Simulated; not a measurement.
# KO2Pd3, r2SCAN: a self-consistent calculation at fixed positions

Program: an electronic-structure code (development build), plane waves with its own PAW datasets. The cell is a known structure type with other elements put in, at an estimated volume. It was generated, and needn't be a real material.

## Input

Lengths are in Å, energies in eV and positions fractional. Keys for the starting density, mixing and convergence are left out.

```yaml
crystal:
  lattice:
    - [2.557854, 4.430329, 0.0]
    - [-2.557854, 4.430329, 0.0]
    - [0.0, 0.0, 5.302796]
  atoms:
    - { symbol: K, position: [0.0, 0.0, 0.5] }
    - { symbol: O, position: [0.3333, 0.3334, 0.19] }
    - { symbol: O, position: [0.6667, 0.6666, 0.81] }
    - { symbol: Pd, position: [0.5, 0.0, 0.0] }
    - { symbol: Pd, position: [0.5, 0.5, 0.0] }
    - { symbol: Pd, position: [0.0, 0.5, 0.0] }
kpoints:
  mp_grid: { grid: [4, 4, 4], shift: [0.0, 0.0, 0.0] }
magnetization:
  spin_polarized: false
scf:
  occupations: { method: gaussian, width: 0.0254 }
  lower_state_search: "off"
hamiltonian:
  pseudopotentials: { kind: paw }
  xc: r2scan
basis:
  ecutwfc: 500
```

## Result

- Free energy: -23631.7262 eV per cell, -3938.6210 eV per atom (its zero depends on the PAW datasets)
- Energy extrapolated to zero smearing: -23631.7251 eV per cell
- Valence electrons: 75
- k-points at the start of the run: 24
- Spin: not polarised

Electrons near each atom are the smooth valence density's integral over a sphere (radii in Å: K 1.40, O 0.95, Pd 1.40). The spheres may overlap, only waves up to 11 Å⁻¹ are summed, and the values aren't ionic charges.

| Atom | Electrons |
|---|---|
| K 1 | 7.79 |
| O 2 | 6.06 |
| O 3 | 6.06 |
| Pd 4 | 18.38 |
| Pd 5 | 18.38 |
| Pd 6 | 18.38 |

Long-wave Fourier components of the smooth valence density, as its integral over the cell times exp(-iG·r), in electrons:

| h k l | d, Å | Re | Im |
|---|---|---|---|
| 0 0 1 | 5.303 | 43.2 | 0.00 |
| 0 1 0 | 4.430 | -13.2 | 0.00 |
| 1 0 0 | 4.430 | -13.2 | 0.00 |
| 1 1 0 | 4.430 | -13.2 | 0.00 |
| 0 1 1 | 3.400 | -27.4 | 0.00 |
| 0 1 -1 | 3.400 | -12.3 | 0.00 |
| 1 1 1 | 3.400 | -12.3 | 0.00 |
| 1 1 -1 | 3.400 | -27.4 | 0.00 |
| 1 0 1 | 3.400 | -27.4 | 0.00 |
| 1 0 -1 | 3.400 | -12.3 | 0.00 |
| 0 0 2 | 2.651 | 29.7 | 0.00 |
| 1 2 0 | 2.558 | 1.99 | 0.00 |
| 1 -1 0 | 2.558 | 1.99 | 0.00 |
| 2 1 0 | 2.558 | 1.99 | 0.00 |

This state isn't known to be the ground state.
